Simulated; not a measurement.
# O8Tb2Bi4I2, r2SCAN: a self-consistent calculation at fixed positions

Program: an electronic-structure code (development build), plane waves with its own PAW datasets. The cell is a slab in vacuum. It was generated, and needn't be a real material.

## Input

Lengths are in Å, energies in eV and positions fractional. Keys for the starting density, mixing and convergence are left out.

```yaml
crystal:
  lattice:
    - [3.94354, 0.0, 0.0]
    - [-0.035374, 9.669056, 0.0]
    - [0.0, 0.0, 23.11870821]
  atoms:
    - { symbol: O, position: [0.945437, 0.857253, 0.3676676] }
    - { symbol: O, position: [0.02274, 0.866863, 0.54462165] }
    - { symbol: O, position: [0.551913, 0.844645, 0.4552581] }
    - { symbol: O, position: [0.525418, 0.868594, 0.62280039] }
    - { symbol: O, position: [0.973874, 0.126706, 0.37182366] }
    - { symbol: O, position: [0.970413, 0.144695, 0.54377521] }
    - { symbol: O, position: [0.502413, 0.134342, 0.44335579] }
    - { symbol: O, position: [0.531166, 0.125321, 0.6323324] }
    - { symbol: Tb, position: [0.983396, 0.983652, 0.45624083] }
    - { symbol: Tb, position: [0.007336, 0.006915, 0.62345443] }
    - { symbol: Bi, position: [0.48194, 0.752286, 0.36879931] }
    - { symbol: Bi, position: [0.473547, 0.725612, 0.54476729] }
    - { symbol: Bi, position: [0.495527, 0.263711, 0.36890086] }
    - { symbol: Bi, position: [0.547591, 0.277107, 0.53674445] }
    - { symbol: I, position: [0.961628, 0.498351, 0.45506102] }
    - { symbol: I, position: [0.01966, 0.499275, 0.62122041] }
kpoints:
  mp_grid: { grid: [5, 2, 1], shift: [0.5, 0.0, 0.0] }
magnetization:
  spin_polarized: false
scf:
  occupations: { method: gaussian, width: 0.0108 }
  lower_state_search: standard
hamiltonian:
  pseudopotentials: { kind: paw }
  xc: r2scan
efield:
  axis: 3
  dipole_correction: true
basis:
  ecutwfc: 500
```

## Result

- Free energy: -89155.3494 eV per cell, -5572.2093 eV per atom (its zero depends on the PAW datasets)
- Valence electrons: 180
- Spin: not polarised

Electrons near each atom are the smooth valence density's integral over a sphere (radii in Å: O 0.95, Tb 1.40, Bi 1.40, I 1.40). The spheres may overlap, only waves up to 11 Å⁻¹ are summed, and the values aren't ionic charges.

| Atom | Electrons |
|---|---|
| O 1 | 5.65 |
| O 2 | 5.68 |
| O 3 | 5.70 |
| O 4 | 5.59 |
| O 5 | 5.54 |
| O 6 | 5.68 |
| O 7 | 5.65 |
| O 8 | 5.56 |
| Tb 9 | 16.78 |
| Tb 10 | 16.83 |
| Bi 11 | 12.72 |
| Bi 12 | 12.60 |
| Bi 13 | 12.63 |
| Bi 14 | 12.57 |
| I 15 | 15.11 |
| I 16 | 15.07 |

Long-wave Fourier components of the smooth valence density, as its integral over the cell times exp(-iG·r), in electrons:

| h k l | d, Å | Re | Im |
|---|---|---|---|
| 0 0 1 | 23.119 | -148 | 0.29 |
| 0 0 2 | 11.559 | 71.3 | -1.18 |
| 0 1 0 | 9.669 | 28.8 | 1.62 |
| 0 1 1 | 8.920 | -22.1 | -1.22 |
| 0 1 -1 | 8.920 | -23.5 | -2.04 |
| 0 0 3 | 7.706 | 5.08 | 1.52 |
| 0 1 2 | 7.417 | 8.13 | 1.65 |
| 0 1 -2 | 7.417 | 9.19 | 1.39 |
| 0 1 3 | 6.026 | 4.84 | -2.98 |
| 0 1 -3 | 6.026 | 5.72 | 0.90 |
| 0 0 4 | 5.780 | -42.9 | 0.87 |
| 0 1 4 | 4.961 | -10.3 | 4.56 |
| 0 1 -4 | 4.961 | -12.6 | -4.32 |
| 0 2 0 | 4.835 | 7.30 | 4.32 |

This state isn't known to be the ground state.
